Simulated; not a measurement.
# TbRh3B2, LDA: a self-consistent calculation at fixed positions

Program: an electronic-structure code (development build), plane waves with its own PAW datasets. The cell is a known structure type with other elements put in, at an estimated volume. It was generated, and needn't be a real material.

## Input

Lengths are in Å, energies in eV and positions fractional. Keys for the starting density, mixing and convergence are left out.

```yaml
crystal:
  lattice:
    - [2.682071, 4.630302, 0.0]
    - [2.682071, -4.630302, 0.0]
    - [0.018942, 0.0, -3.10049]
  atoms:
    - { symbol: Tb, position: [0.0, 0.0, 0.0] }
    - { symbol: Rh, position: [0.5, 0.5, 0.5] }
    - { symbol: Rh, position: [0.5, 0.0, 0.5] }
    - { symbol: Rh, position: [0.0, 0.5, 0.5] }
    - { symbol: B, position: [0.336, 0.664, 0.0] }
    - { symbol: B, position: [0.664, 0.336, 0.0] }
kpoints:
  mp_grid: { grid: [4, 4, 6], shift: [0.0, 0.0, 0.5] }
magnetization:
  spin_polarized: false
scf:
  occupations: { method: fermi_dirac }
  lower_state_search: "off"
hamiltonian:
  pseudopotentials: { kind: paw }
  xc: lda
basis:
  ecutwfc: 420
```

## Result

- Free energy: -28868.7862 eV per cell, -4811.4644 eV per atom (its zero depends on the PAW datasets)
- Energy extrapolated to zero smearing: -28868.3521 eV per cell
- Valence electrons: 76
- k-points at the start of the run: 30
- Spin: not polarised

Electrons near each atom are the smooth valence density's integral over a sphere (radii in Å: Tb 1.40, Rh 1.40, B 1.15). The spheres may overlap, only waves up to 11 Å⁻¹ are summed, and the values aren't ionic charges.

| Atom | Electrons |
|---|---|
| Tb 1 | 16.99 |
| Rh 2 | 16.76 |
| Rh 3 | 16.71 |
| Rh 4 | 16.71 |
| B 5 | 3.06 |
| B 6 | 3.06 |

Long-wave Fourier components of the smooth valence density, as its integral over the cell times exp(-iG·r), in electrons:

| h k l | d, Å | Re | Im |
|---|---|---|---|
| 0 1 0 | 4.642 | -1.01 | 0.00 |
| 1 0 0 | 4.642 | -1.01 | 0.00 |
| 1 -1 0 | 4.630 | -0.83 | 0.00 |
| 0 0 1 | 3.100 | -18.2 | 0.00 |
| 1 1 0 | 2.682 | 3.00 | 0.00 |
| 1 -2 0 | 2.675 | 2.98 | 0.00 |
| 2 -1 0 | 2.675 | 2.98 | 0.00 |
| 0 1 1 | 2.584 | 18.5 | 0.00 |
| 1 0 1 | 2.584 | 18.5 | 0.00 |
| 1 -1 1 | 2.576 | 18.5 | 0.00 |
| 1 -1 -1 | 2.576 | 18.5 | 0.00 |
| 0 1 -1 | 2.572 | 18.4 | 0.00 |
| 1 0 -1 | 2.572 | 18.4 | 0.00 |
| 0 2 0 | 2.321 | 32.9 | 0.00 |

This state isn't known to be the ground state.
